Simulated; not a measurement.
# Ge2Cl6Rb, r2SCAN: a self-consistent calculation at fixed positions

Program: an electronic-structure code (development build), plane waves with its own PAW datasets. The cell is a crystal's, with a point defect. It was generated, and needn't be a real material.

## Input

Lengths are in Å, energies in eV and positions fractional. Keys for the starting density, mixing and convergence are left out.

```yaml
crystal:
  lattice:
    - [7.954226, 0.055102, 0.213197]
    - [0.04788, 6.689493, 0.063875]
    - [-1.476303, 0.039963, 5.551287]
  atoms:
    - { symbol: Ge, position: [0.119795, 0.217617, 0.070133] }
    - { symbol: Ge, position: [0.880771, 0.768402, 0.907631] }
    - { symbol: Cl, position: [0.126421, 0.268967, 0.645786] }
    - { symbol: Cl, position: [0.886896, 0.775991, 0.322776] }
    - { symbol: Cl, position: [0.319513, 0.013143, 0.201009] }
    - { symbol: Cl, position: [0.71121, 0.521423, 0.806919] }
    - { symbol: Cl, position: [0.688652, 0.994001, 0.833494] }
    - { symbol: Cl, position: [0.299542, 0.508872, 0.157378] }
    - { symbol: Rb, position: [0.288987, 0.746329, 0.685002] }
kpoints:
  mp_grid: { grid: [3, 3, 3], shift: [0.5, 0.0, 0.0] }
magnetization:
  spin_polarized: false
scf:
  occupations: { method: fermi_dirac, width: 0.0265 }
hamiltonian:
  pseudopotentials: { kind: paw }
  xc: r2scan
total_charge: -2
basis:
  ecutwfc: 500
```

## Result

- Free energy: -18388.1171 eV per cell, -2043.1241 eV per atom (its zero depends on the PAW datasets)
- Energy extrapolated to zero smearing: -18388.1093 eV per cell
- Valence electrons: 81
- k-points at the start of the run: 14
- Spin: not polarised

Electrons near each atom are the smooth valence density's integral over a sphere (radii in Å: Ge 1.40, Cl 1.28, Rb 1.40). The spheres may overlap, only waves up to 11 Å⁻¹ are summed, and the values aren't ionic charges.

| Atom | Electrons |
|---|---|
| Ge 1 | 13.07 |
| Ge 2 | 13.26 |
| Cl 3 | 6.25 |
| Cl 4 | 6.27 |
| Cl 5 | 6.41 |
| Cl 6 | 6.36 |
| Cl 7 | 6.39 |
| Cl 8 | 6.30 |
| Rb 9 | 7.49 |

Long-wave Fourier components of the smooth valence density, as its integral over the cell times exp(-iG·r), in electrons:

| h k l | d, Å | Re | Im |
|---|---|---|---|
| 1 0 0 | 7.741 | 18.1 | -7.69 |
| 0 1 0 | 6.688 | 4.10 | 8.30 |
| 0 0 1 | 5.588 | 22.4 | 7.15 |
| 1 0 -1 | 5.128 | 22.9 | 3.16 |
| 1 1 0 | 5.107 | -16.5 | -0.72 |
| 1 -1 0 | 5.016 | 19.9 | 1.98 |
| 0 1 1 | 4.327 | -5.99 | -4.11 |
| 0 1 -1 | 4.250 | 11.5 | 0.71 |
| 1 0 1 | 4.103 | -4.90 | 2.04 |
| 1 -1 -1 | 4.079 | 14.4 | 4.50 |
| 1 1 -1 | 4.061 | -8.55 | -1.63 |
| 2 0 0 | 3.870 | -16.6 | 3.29 |
| 2 0 -1 | 3.595 | -7.51 | 4.51 |
| 1 1 1 | 3.534 | -10.8 | 3.31 |

This state isn't known to be the ground state.
